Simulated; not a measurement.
# Gd4Ge2S10, r2SCAN: a self-consistent calculation at fixed positions

Program: an electronic-structure code (development build), plane waves with its own PAW datasets. The cell is a known structure type with other elements put in, at an estimated volume. It was generated, and needn't be a real material.

## Input

Lengths are in Å, energies in eV and positions fractional. Keys for the starting density, mixing and convergence are left out.

```yaml
crystal:
  lattice:
    - [7.539541, 0.0, 0.0]
    - [0.0, 11.007554, 0.0]
    - [0.0, 0.0, 3.726091]
  atoms:
    - { symbol: Gd, position: [0.46231, 0.17255, 0.5] }
    - { symbol: Gd, position: [0.53769, 0.82745, 0.5] }
    - { symbol: Gd, position: [0.96231, 0.32745, 0.5] }
    - { symbol: Gd, position: [0.03769, 0.67255, 0.5] }
    - { symbol: Ge, position: [0.0, 0.0, 0.0] }
    - { symbol: Ge, position: [0.5, 0.5, 0.0] }
    - { symbol: S, position: [0.827, 0.09066, 0.5] }
    - { symbol: S, position: [0.173, 0.90934, 0.5] }
    - { symbol: S, position: [0.327, 0.40934, 0.5] }
    - { symbol: S, position: [0.673, 0.59066, 0.5] }
    - { symbol: S, position: [0.1701, 0.19536, 0.0] }
    - { symbol: S, position: [0.8299, 0.80464, 0.0] }
    - { symbol: S, position: [0.6701, 0.30464, 0.0] }
    - { symbol: S, position: [0.3299, 0.69536, 0.0] }
    - { symbol: S, position: [0.5, 0.0, 0.0] }
    - { symbol: S, position: [0.0, 0.5, 0.0] }
kpoints:
  mp_grid: { grid: [3, 2, 5], shift: [0.0, 0.5, 0.0] }
magnetization:
  spin_polarized: false
scf:
  occupations: { method: fermi_dirac }
  lower_state_search: standard
hamiltonian:
  pseudopotentials: { kind: paw }
  xc: r2scan
basis:
  ecutwfc: 500
```

## Result

- Free energy: -55039.4186 eV per cell, -3439.9637 eV per atom (its zero depends on the PAW datasets)
- Energy extrapolated to zero smearing: -55039.0009 eV per cell
- Valence electrons: 160
- k-points at the start of the run: 6
- Spin: not polarised

Electrons near each atom are the smooth valence density's integral over a sphere (radii in Å: Gd 1.40, Ge 1.40, S 1.32). The spheres may overlap, only waves up to 11 Å⁻¹ are summed, and the values aren't ionic charges.

| Atom | Electrons |
|---|---|
| Gd 1 | 15.86 |
| Gd 2 | 15.86 |
| Gd 3 | 15.86 |
| Gd 4 | 15.86 |
| Ge 5 | 12.87 |
| Ge 6 | 12.87 |
| S 7 | 5.36 |
| S 8 | 5.36 |
| S 9 | 5.36 |
| S 10 | 5.36 |
| S 11 | 5.41 |
| S 12 | 5.41 |
| S 13 | 5.41 |
| S 14 | 5.41 |
| S 15 | 5.49 |
| S 16 | 5.49 |

Long-wave Fourier components of the smooth valence density, as its integral over the cell times exp(-iG·r), in electrons:

| h k l | d, Å | Re | Im |
|---|---|---|---|
| 1 1 0 | 6.220 | -2.02 | 0.00 |
| 1 -1 0 | 6.220 | -2.02 | 0.00 |
| 0 2 0 | 5.504 | -6.34 | 0.00 |
| 1 2 0 | 4.445 | -6.50 | 0.00 |
| 1 -2 0 | 4.445 | 6.50 | 0.00 |
| 2 0 0 | 3.770 | 56.9 | 0.00 |
| 0 0 1 | 3.726 | -20.7 | 0.00 |
| 2 1 0 | 3.566 | 14.4 | 0.00 |
| 2 -1 0 | 3.566 | -14.4 | 0.00 |
| 1 3 0 | 3.299 | 51.6 | 0.00 |
| 1 -3 0 | 3.299 | 51.6 | 0.00 |
| 1 1 1 | 3.196 | 31.2 | 0.00 |
| 1 1 -1 | 3.196 | 31.2 | 0.00 |
| 1 -1 1 | 3.196 | 31.2 | 0.00 |

This state isn't known to be the ground state.
